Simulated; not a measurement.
# Co4Mn4Sb4, a composed functional: a self-consistent calculation at fixed positions

Program: an electronic-structure code (development build), plane waves with its own PAW datasets. The cell is a crystal's, with a point defect. It was generated, and needn't be a real material.

## Input

Lengths are in Å, energies in eV and positions fractional. Keys for the starting density, mixing and convergence are left out.

```yaml
crystal:
  lattice:
    - [6.507248, -0.03068, -0.061451]
    - [-0.017965, 3.694591, -0.08141]
    - [-0.069256, -0.156686, 7.442395]
  atoms:
    - { symbol: Co, position: [0.141002, 0.250593, 0.420265] }
    - { symbol: Co, position: [0.371006, 0.723112, 0.924049] }
    - { symbol: Co, position: [0.623351, 0.226717, 0.06965] }
    - { symbol: Mn, position: [0.891061, 0.783435, 0.557846] }
    - { symbol: Mn, position: [0.022317, 0.215869, 0.830422] }
    - { symbol: Co, position: [0.491151, 0.745015, 0.341883] }
    - { symbol: Mn, position: [0.52914, 0.236007, 0.678273] }
    - { symbol: Mn, position: [0.948719, 0.720463, 0.144169] }
    - { symbol: Sb, position: [0.7998, 0.235697, 0.387611] }
    - { symbol: Sb, position: [0.706792, 0.737513, 0.876047] }
    - { symbol: Sb, position: [0.289872, 0.212539, 0.136559] }
    - { symbol: Sb, position: [0.22822, 0.741114, 0.643083] }
kpoints:
  mp_grid: { grid: [3, 5, 3], shift: [0.5, 0.0, 0.0] }
magnetization:
  spin_polarized: false
scf:
  occupations: { method: gaussian, width: 0.0154 }
  lower_state_search: "off"
hamiltonian:
  pseudopotentials: { kind: paw }
  xc: { exchange: rpbe, correlation: lda }
basis:
  ecutwfc: 420
```

## Result

- Free energy: -62554.2555 eV per cell, -5212.8546 eV per atom (its zero depends on the PAW datasets)
- Energy extrapolated to zero smearing: -62554.2536 eV per cell
- Valence electrons: 188
- k-points at the start of the run: 23
- Spin: not polarised

Electrons near each atom are the smooth valence density's integral over a sphere (radii in Å: Co 1.39, Mn 1.40, Sb 1.40). The spheres may overlap, only waves up to 11 Å⁻¹ are summed, and the values aren't ionic charges.

| Atom | Electrons |
|---|---|
| Co 1 | 17.23 |
| Co 2 | 17.39 |
| Co 3 | 17.23 |
| Mn 4 | 15.30 |
| Mn 5 | 14.41 |
| Co 6 | 16.44 |
| Mn 7 | 14.49 |
| Mn 8 | 14.40 |
| Sb 9 | 13.78 |
| Sb 10 | 13.76 |
| Sb 11 | 13.61 |
| Sb 12 | 13.72 |

Long-wave Fourier components of the smooth valence density, as its integral over the cell times exp(-iG·r), in electrons:

| h k l | d, Å | Re | Im |
|---|---|---|---|
| 0 0 1 | 7.436 | 1.95 | -0.72 |
| 1 0 0 | 6.506 | -5.18 | -0.48 |
| 1 0 -1 | 4.944 | -20.1 | 2.51 |
| 1 0 1 | 4.851 | -14.5 | 3.22 |
| 0 0 2 | 3.718 | 9.41 | 6.96 |
| 0 1 0 | 3.692 | 5.01 | 0.15 |
| 0 1 -1 | 3.365 | 8.47 | 1.60 |
| 1 0 -2 | 3.255 | 5.05 | 6.06 |
| 2 0 0 | 3.253 | 8.67 | 1.60 |
| 0 1 1 | 3.251 | -12.3 | 2.97 |
| 1 -1 0 | 3.225 | 1.94 | 6.42 |
| 1 0 2 | 3.202 | 2.82 | 2.25 |
| 1 1 0 | 3.197 | 1.29 | -2.09 |
| 2 0 -1 | 3.001 | -3.82 | 0.88 |

This state isn't known to be the ground state.
